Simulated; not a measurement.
# Fe4Na4O8, PBE: a self-consistent calculation at fixed positions

Program: an electronic-structure code (development build), plane waves with its own PAW datasets. The cell is a slab in vacuum. It was generated, and needn't be a real material.

## Input

Lengths are in Å, energies in eV and positions fractional. Keys for the starting density, mixing and convergence are left out.

```yaml
crystal:
  lattice:
    - [5.349361, 0.0, 0.0]
    - [-0.387844, -7.141266, 0.0]
    - [0.0, 0.0, 21.3347187]
  atoms:
    - { symbol: Fe, position: [0.994069, 0.122455, 0.4422366] }
    - { symbol: Fe, position: [0.524176, 0.878874, 0.41809119] }
    - { symbol: Fe, position: [0.465307, 0.643446, 0.54544159] }
    - { symbol: Fe, position: [0.97113, 0.379701, 0.58407149] }
    - { symbol: Na, position: [0.447641, 0.16323, 0.54085593] }
    - { symbol: Na, position: [0.943884, 0.843897, 0.57400113] }
    - { symbol: Na, position: [0.970659, 0.631686, 0.43957226] }
    - { symbol: Na, position: [0.448572, 0.339402, 0.40211636] }
    - { symbol: O, position: [0.319839, 0.061494, 0.43390397] }
    - { symbol: O, position: [0.836254, 0.915817, 0.40870523] }
    - { symbol: O, position: [0.800024, 0.564474, 0.54576655] }
    - { symbol: O, position: [0.331317, 0.434757, 0.56102164] }
    - { symbol: O, position: [0.914758, 0.15994, 0.53454375] }
    - { symbol: O, position: [0.392186, 0.868936, 0.60158837] }
    - { symbol: O, position: [0.420762, 0.655134, 0.45861914] }
    - { symbol: O, position: [0.915325, 0.364859, 0.39841163] }
kpoints:
  mp_grid: { grid: [4, 3, 1], shift: [0.0, 0.0, 0.0] }
magnetization:
  spin_polarized: false
scf:
  occupations: { method: gaussian, width: 0.1698 }
  lower_state_search: "off"
hamiltonian:
  pseudopotentials: { kind: paw }
  xc: pbe
efield:
  axis: 3
  dipole_correction: true
basis:
  ecutwfc: 420
```

## Result

- Free energy: -28400.4758 eV per cell, -1775.0297 eV per atom (its zero depends on the PAW datasets)
- Energy extrapolated to zero smearing: -28400.3537 eV per cell
- Valence electrons: 148
- k-points at the start of the run: 7
- Spin: not polarised

Electrons near each atom are the smooth valence density's integral over a sphere (radii in Å: Fe 1.40, Na 1.40, O 0.95). The spheres may overlap, only waves up to 11 Å⁻¹ are summed, and the values aren't ionic charges.

| Atom | Electrons |
|---|---|
| Fe 1 | 16.24 |
| Fe 2 | 16.82 |
| Fe 3 | 16.77 |
| Fe 4 | 15.85 |
| Na 5 | 8.39 |
| Na 6 | 8.34 |
| Na 7 | 8.45 |
| Na 8 | 8.29 |
| O 9 | 5.69 |
| O 10 | 5.72 |
| O 11 | 5.63 |
| O 12 | 5.70 |
| O 13 | 5.55 |
| O 14 | 5.42 |
| O 15 | 5.61 |
| O 16 | 5.48 |

Long-wave Fourier components of the smooth valence density, as its integral over the cell times exp(-iG·r), in electrons:

| h k l | d, Å | Re | Im |
|---|---|---|---|
| 0 0 1 | 21.335 | -133 | -5.13 |
| 0 0 2 | 10.667 | 91.5 | 7.51 |
| 0 1 0 | 7.141 | 0.04 | 0.80 |
| 0 0 3 | 7.112 | -37.2 | -5.60 |
| 0 1 1 | 6.772 | -1.60 | -12.4 |
| 0 1 -1 | 6.772 | 2.20 | 10.2 |
| 0 1 2 | 5.934 | 1.28 | 22.5 |
| 0 1 -2 | 5.934 | -3.71 | -18.8 |
| 1 0 0 | 5.341 | 0.38 | 0.98 |
| 0 0 4 | 5.334 | -14.7 | -0.32 |
| 1 0 1 | 5.182 | 2.77 | 2.65 |
| 1 0 -1 | 5.182 | -2.84 | -3.75 |
| 0 1 3 | 5.039 | 1.18 | -28.8 |
| 0 1 -3 | 5.039 | 3.64 | 23.9 |

This state isn't known to be the ground state.
